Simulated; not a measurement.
# YRbSe2, a composed functional: a self-consistent calculation at fixed positions

Program: an electronic-structure code (development build), plane waves with its own PAW datasets. The cell is a known structure type with other elements put in, at an estimated volume. It was generated, and needn't be a real material.

## Input

Lengths are in Å, energies in eV and positions fractional. Keys for the starting density, mixing and convergence are left out.

```yaml
crystal:
  lattice:
    - [4.124561, 0.0, 0.0]
    - [-2.06228, 3.571982, 0.0]
    - [-2.06228, 1.190661, 7.75971]
  atoms:
    - { symbol: "Y", position: [0.5, 0.5, 0.5] }
    - { symbol: Rb, position: [0.0, 0.0, 0.0] }
    - { symbol: Se, position: [0.2309, 0.7691, 0.6927] }
    - { symbol: Se, position: [0.7691, 0.2309, 0.3073] }
kpoints:
  mp_grid: { grid: [3, 3, 2], shift: [0, 0, 0] }
magnetization:
  spin_polarized: false
scf:
  occupations: { method: fermi_dirac, width: 0.0396 }
hamiltonian:
  pseudopotentials: { kind: paw }
  xc:
    exchange: hjs_pbesol
    correlation: pbesol
    exx: { coeff: 0.158, omega: 0.177 }
basis:
  ecutwfc: 420
```

## Result

The hybrid ran on the mesh above. Its free energy and density were then corrected to a 5×5×3 mesh, by adding the change that a PBEsol run showed between the two meshes.

- Free energy: -17907.2476 eV per cell, -4476.8119 eV per atom (its zero depends on the PAW datasets)
- Valence electrons: 52
- k-points at the start of the run: 8
- Spin: not polarised

Electrons near each atom are the smooth valence density's integral over a sphere (radii in Å: Y 1.40, Rb 1.40, Se 1.40). The spheres may overlap, only waves up to 11 Å⁻¹ are summed, and the values aren't ionic charges.

| Atom | Electrons |
|---|---|
| Y 1 | 8.83 |
| Rb 2 | 7.50 |
| Se 3 | 15.18 |
| Se 4 | 15.18 |

Long-wave Fourier components of the smooth valence density, as its integral over the cell times exp(-iG·r), in electrons:

| h k l | d, Å | Re | Im |
|---|---|---|---|
| 0 0 1 | 7.760 | -12.4 | 0.00 |
| 0 0 2 | 3.880 | -6.97 | 0.00 |
| 1 0 0 | 3.531 | 1.81 | 0.00 |
| 1 -1 -1 | 3.531 | 1.81 | 0.00 |
| 0 1 0 | 3.531 | 1.81 | 0.00 |
| 1 0 -1 | 3.415 | -12.2 | 0.00 |
| 1 -1 0 | 3.415 | -12.2 | 0.00 |
| 0 1 1 | 3.415 | -12.2 | 0.00 |
| 1 0 1 | 3.044 | 29.2 | 0.00 |
| 1 -1 -2 | 3.044 | 29.2 | 0.00 |
| 0 1 -1 | 3.044 | 29.2 | 0.00 |
| 0 1 2 | 2.834 | 10.9 | 0.00 |
| 1 0 -2 | 2.834 | 10.9 | 0.00 |
| 1 -1 1 | 2.834 | 10.9 | 0.00 |

This state isn't known to be the ground state.
